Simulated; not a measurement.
# Ag2Cu2La2, PBE: a self-consistent calculation at fixed positions

Program: an electronic-structure code (development build), plane waves with its own PAW datasets. The cell is a known structure type with other elements put in, at an estimated volume. It was generated, and needn't be a real material.

## Input

Lengths are in Å, energies in eV and positions fractional. Keys for the starting density, mixing and convergence are left out.

```yaml
crystal:
  lattice:
    - [4.469375, 0.0, 0.0]
    - [-2.234687, 3.870593, 0.0]
    - [0.0, 0.0, 7.900695]
  atoms:
    - { symbol: Ag, position: [0.3333, 0.6667, 0.75] }
    - { symbol: Ag, position: [0.6666, 0.3333, 0.25] }
    - { symbol: Cu, position: [0.3333, 0.6667, 0.25] }
    - { symbol: Cu, position: [0.6666, 0.3333, 0.75] }
    - { symbol: La, position: [0.0, 0.0, 0.0] }
    - { symbol: La, position: [0.0, 0.0, 0.5] }
kpoints:
  mp_grid: { grid: [5, 5, 3], shift: [0.0, 0.0, 0.5] }
magnetization:
  spin_polarized: false
scf:
  occupations: { method: fermi_dirac }
  lower_state_search: "off"
hamiltonian:
  pseudopotentials: { kind: paw }
  xc: pbe
basis:
  ecutwfc: 420
```

## Result

- Free energy: -40933.1015 eV per cell, -6822.1836 eV per atom (its zero depends on the PAW datasets)
- Energy extrapolated to zero smearing: -40933.0411 eV per cell
- Valence electrons: 98
- k-points at the start of the run: 18
- Spin: not polarised

Electrons near each atom are the smooth valence density's integral over a sphere (radii in Å: Ag 1.40, Cu 1.40, La 1.40). The spheres may overlap, only waves up to 11 Å⁻¹ are summed, and the values aren't ionic charges.

| Atom | Electrons |
|---|---|
| Ag 1 | 18.23 |
| Ag 2 | 18.23 |
| Cu 3 | 18.52 |
| Cu 4 | 18.52 |
| La 5 | 8.19 |
| La 6 | 8.19 |

Long-wave Fourier components of the smooth valence density, as its integral over the cell times exp(-iG·r), in electrons:

| h k l | d, Å | Re | Im |
|---|---|---|---|
| 0 0 2 | 3.950 | -50.4 | 0.00 |
| 0 1 0 | 3.871 | -19.4 | 0.00 |
| 1 0 0 | 3.871 | -19.4 | -0.01 |
| 1 -1 0 | 3.871 | -19.4 | -0.01 |
| 0 1 1 | 3.476 | 2.76 | 0.00 |
| 0 1 -1 | 3.476 | -2.76 | 0.00 |
| 1 0 1 | 3.476 | -2.76 | 0.00 |
| 1 0 -1 | 3.476 | 2.76 | 0.00 |
| 1 -1 1 | 3.476 | 2.76 | 0.00 |
| 1 -1 -1 | 3.476 | -2.76 | 0.00 |
| 0 1 2 | 2.765 | 32.6 | 0.00 |
| 0 1 -2 | 2.765 | 32.6 | 0.00 |
| 1 0 2 | 2.765 | 32.7 | 0.01 |
| 1 0 -2 | 2.765 | 32.7 | 0.01 |

This state isn't known to be the ground state.
